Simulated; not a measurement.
# Cl6Tl2Pb2, a composed functional: a self-consistent calculation at fixed positions

Program: an electronic-structure code (development build), plane waves with its own PAW datasets. The cell is a known structure type with other elements put in, then strained and with its atoms displaced. It was generated, and needn't be a real material.

## Input

Lengths are in Å, energies in eV and positions fractional. Keys for the starting density, mixing and convergence are left out.

```yaml
crystal:
  lattice:
    - [4.217899, -0.102617, -0.050308]
    - [2.27408, -6.808385, -0.105805]
    - [0.128972, -0.12849, -10.83479]
  atoms:
    - { symbol: Cl, position: [0.893613, 0.193863, 0.762122] }
    - { symbol: Cl, position: [0.064322, 0.850439, 0.219734] }
    - { symbol: Tl, position: [0.204604, 0.499816, 0.753494] }
    - { symbol: Tl, position: [0.727404, 0.500197, 0.252167] }
    - { symbol: Cl, position: [0.701545, 0.709694, 0.947932] }
    - { symbol: Cl, position: [0.389378, 0.293895, 0.439] }
    - { symbol: Cl, position: [0.38074, 0.304743, 0.065971] }
    - { symbol: Cl, position: [0.648151, 0.723522, 0.5564] }
    - { symbol: Pb, position: [0.988656, 0.012623, 0.002386] }
    - { symbol: Pb, position: [0.012361, 0.003198, 0.504206] }
kpoints:
  mp_grid: { grid: [5, 3, 2], shift: [0.0, 0.0, 0.5] }
magnetization:
  spin_polarized: false
scf:
  occupations: { method: fermi_dirac }
  lower_state_search: "off"
hamiltonian:
  pseudopotentials: { kind: paw }
  xc:
    exchange: { pbe: { weight: 1.0, kappa: 1.189, mu: 0.2382 } }
    correlation: { pbe: { weight: 1.0, beta: 0.0741 } }
basis:
  ecutwfc: 420
```

## Result

- Free energy: -53375.0491 eV per cell, -5337.5049 eV per atom (its zero depends on the PAW datasets)
- Energy extrapolated to zero smearing: -53375.0491 eV per cell
- Valence electrons: 96
- k-points at the start of the run: 15
- Spin: not polarised

Electrons near each atom are the smooth valence density's integral over a sphere (radii in Å: Cl 1.28, Tl 1.40, Pb 1.40). The spheres may overlap, only waves up to 11 Å⁻¹ are summed, and the values aren't ionic charges.

| Atom | Electrons |
|---|---|
| Cl 1 | 6.22 |
| Cl 2 | 6.24 |
| Tl 3 | 11.16 |
| Tl 4 | 11.13 |
| Cl 5 | 6.19 |
| Cl 6 | 6.20 |
| Cl 7 | 6.20 |
| Cl 8 | 6.20 |
| Pb 9 | 11.84 |
| Pb 10 | 11.74 |

Long-wave Fourier components of the smooth valence density, as the integral over the cell of the density times exp(-iG·r), in electrons:

| h k l | d, Å | Re | Im |
|---|---|---|---|
| 0 0 1 | 10.830 | 1.93 | -0.47 |
| 0 1 0 | 6.750 | 0.85 | -1.67 |
| 0 1 1 | 5.788 | 1.90 | -0.71 |
| 0 1 -1 | 5.670 | -2.02 | 0.67 |
| 0 0 2 | 5.415 | 7.25 | -1.93 |
| 0 1 2 | 4.272 | 31.8 | -1.33 |
| 0 1 -2 | 4.177 | 26.9 | 3.03 |
| 1 1 0 | 4.078 | 14.5 | 1.53 |
| 1 0 0 | 3.968 | 16.4 | 3.39 |
| 1 1 1 | 3.854 | -6.18 | -2.24 |
| 1 1 -1 | 3.781 | 6.99 | 6.45 |
| 1 0 1 | 3.744 | 9.50 | 5.84 |
| 1 0 -1 | 3.708 | -4.19 | -2.90 |
| 0 0 3 | 3.610 | -3.64 | -0.94 |

This state isn't known to be the ground state.
